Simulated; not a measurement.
# TmNiSb, PBE: a self-consistent calculation at fixed positions

Program: an electronic-structure code (development build), plane waves with its own PAW datasets. The cell is strained, with displaced atoms. It was generated, and needn't be a real material.

## Input

Lengths are in Å, energies in eV and positions fractional. Keys for the starting density, mixing and convergence are left out.

```yaml
crystal:
  lattice:
    - [0.116023, 3.143045, 3.132053]
    - [3.169885, 0.057326, 3.190751]
    - [3.097868, 3.129725, 0.129343]
  atoms:
    - { symbol: Tm, position: [0.552575, 0.478867, 0.471499] }
    - { symbol: Ni, position: [0.222468, 0.212219, 0.262528] }
    - { symbol: Sb, position: [0.967885, 0.984846, 0.97948] }
kpoints:
  mp_grid: { grid: [5, 5, 5], shift: [0.5, 0.0, 0.0] }
magnetization:
  spin_polarized: true
scf:
  occupations: { method: fermi_dirac }
hamiltonian:
  pseudopotentials: { kind: paw }
  xc: pbe
basis:
  ecutwfc: 420
```

## Result

- Free energy: -25237.1870 eV per cell, -8412.3957 eV per atom (its zero depends on the PAW datasets)
- Energy extrapolated to zero smearing: -25237.0681 eV per cell
- Valence electrons: 56
- k-points at the start of the run: 63
- Spin: collinear
- Total spin moment of the cell: about 1.7 μB

Electrons near each atom are the smooth valence density's integral over a sphere (radii in Å: Tm 1.40, Ni 1.38, Sb 1.40). The spheres may overlap, only waves up to 11 Å⁻¹ are summed, and the values aren't ionic charges. The spin moments are the program's own, from other spheres that don't overlap.

| Atom | Electrons | Spin moment, μB |
|---|---|---|
| Tm 1 | 21.13 | 1.53 |
| Ni 2 | 17.98 | 0.12 |
| Sb 3 | 13.37 | 0.01 |

Long-wave Fourier components of the smooth valence density, as its integral over the cell times exp(-iG·r), in electrons:

| h k l | d, Å | Re | Im |
|---|---|---|---|
| 1 1 1 | 3.688 | -12.9 | 18.7 |
| 0 1 0 | 3.599 | -3.51 | -15.7 |
| 1 0 0 | 3.507 | -3.77 | -6.84 |
| 0 0 1 | 3.488 | -8.04 | -16.3 |
| 1 0 1 | 3.107 | 10.7 | -0.76 |
| 1 1 0 | 3.092 | 11.7 | -6.01 |
| 0 1 1 | 3.071 | 10.4 | 4.73 |
| 1 2 1 | 2.248 | 28.2 | 11.0 |
| 2 1 1 | 2.216 | 27.1 | 5.02 |
| 1 1 2 | 2.199 | 28.9 | 8.27 |
| 1 -1 0 | 2.170 | 28.6 | -5.57 |
| 0 1 -1 | 2.168 | 29.4 | 2.68 |
| 1 0 -1 | 2.116 | 27.4 | -2.73 |
| 2 2 1 | 1.910 | 0.12 | -1.35 |

This state isn't known to be the ground state. An open f shell has many self-consistent states, and a run often ends in a higher one.
